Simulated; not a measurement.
# B4Mo4Co4, r2SCAN: a self-consistent calculation at fixed positions

Program: an electronic-structure code (development build), plane waves with its own PAW datasets. The cell is a slab in vacuum. It was generated, and needn't be a real material.

## Input

Lengths are in Å, energies in eV and positions fractional. Keys for the starting density, mixing and convergence are left out.

```yaml
crystal:
  lattice:
    - [3.361333, 0.0, 0.0]
    - [-0.093056, -5.769878, 0.0]
    - [0.0, 0.0, 23.00811615]
  atoms:
    - { symbol: B, position: [0.326359, 0.791276, 0.53044524] }
    - { symbol: B, position: [0.773055, 0.733018, 0.37607014] }
    - { symbol: B, position: [0.340901, 0.277434, 0.62376348] }
    - { symbol: B, position: [0.794864, 0.23174, 0.47035946] }
    - { symbol: Mo, position: [0.266988, 0.001169, 0.40008683] }
    - { symbol: Mo, position: [0.81668, 0.495776, 0.55272815] }
    - { symbol: Mo, position: [0.280429, 0.521057, 0.44489481] }
    - { symbol: Mo, position: [0.862402, 0.998715, 0.60223915] }
    - { symbol: Co, position: [0.28446, 0.154248, 0.51650421] }
    - { symbol: Co, position: [0.743514, 0.364878, 0.36943485] }
    - { symbol: Co, position: [0.373869, 0.667018, 0.63056515] }
    - { symbol: Co, position: [0.790378, 0.856113, 0.48080741] }
kpoints:
  mp_grid: { grid: [5, 3, 1], shift: [0.0, 0.5, 0.0] }
magnetization:
  spin_polarized: false
scf:
  occupations: { method: fermi_dirac, width: 0.032 }
  lower_state_search: "off"
hamiltonian:
  pseudopotentials: { kind: paw }
  xc: r2scan
efield:
  axis: 3
  dipole_correction: true
  amplitude: 0.181
basis:
  ecutwfc: 500
```

## Result

- Free energy: -41014.5811 eV per cell, -3417.8818 eV per atom (its zero depends on the PAW datasets)
- Energy extrapolated to zero smearing: -41014.5607 eV per cell
- Valence electrons: 136
- k-points at the start of the run: 8
- Spin: not polarised

Electrons near each atom are the smooth valence density's integral over a sphere (radii in Å: B 1.15, Mo 1.40, Co 1.39). The spheres may overlap, only waves up to 11 Å⁻¹ are summed, and the values aren't ionic charges.

| Atom | Electrons |
|---|---|
| B 1 | 2.92 |
| B 2 | 2.57 |
| B 3 | 2.48 |
| B 4 | 2.92 |
| Mo 5 | 12.45 |
| Mo 6 | 12.55 |
| Mo 7 | 12.60 |
| Mo 8 | 12.45 |
| Co 9 | 17.32 |
| Co 10 | 16.55 |
| Co 11 | 16.54 |
| Co 12 | 17.34 |

Long-wave Fourier components of the smooth valence density, as its integral over the cell times exp(-iG·r), in electrons:

| h k l | d, Å | Re | Im |
|---|---|---|---|
| 0 0 1 | 23.008 | -115 | -0.34 |
| 0 0 2 | 11.504 | 64.1 | 0.74 |
| 0 0 3 | 7.669 | -11.3 | -1.21 |
| 0 1 0 | 5.770 | 0.74 | 2.42 |
| 0 0 4 | 5.752 | -18.3 | 1.59 |
| 0 1 1 | 5.597 | -15.7 | 0.09 |
| 0 1 -1 | 5.597 | 9.11 | -3.53 |
| 0 1 2 | 5.157 | 24.0 | -2.21 |
| 0 1 -2 | 5.157 | -6.29 | 2.31 |
| 0 1 3 | 4.611 | -18.1 | 2.56 |
| 0 1 -3 | 4.611 | -7.72 | 0.68 |
| 0 0 5 | 4.602 | 16.4 | -1.69 |
| 0 1 4 | 4.074 | 0.32 | -1.02 |
| 0 1 -4 | 4.074 | 24.2 | -3.82 |

This state isn't known to be the ground state.
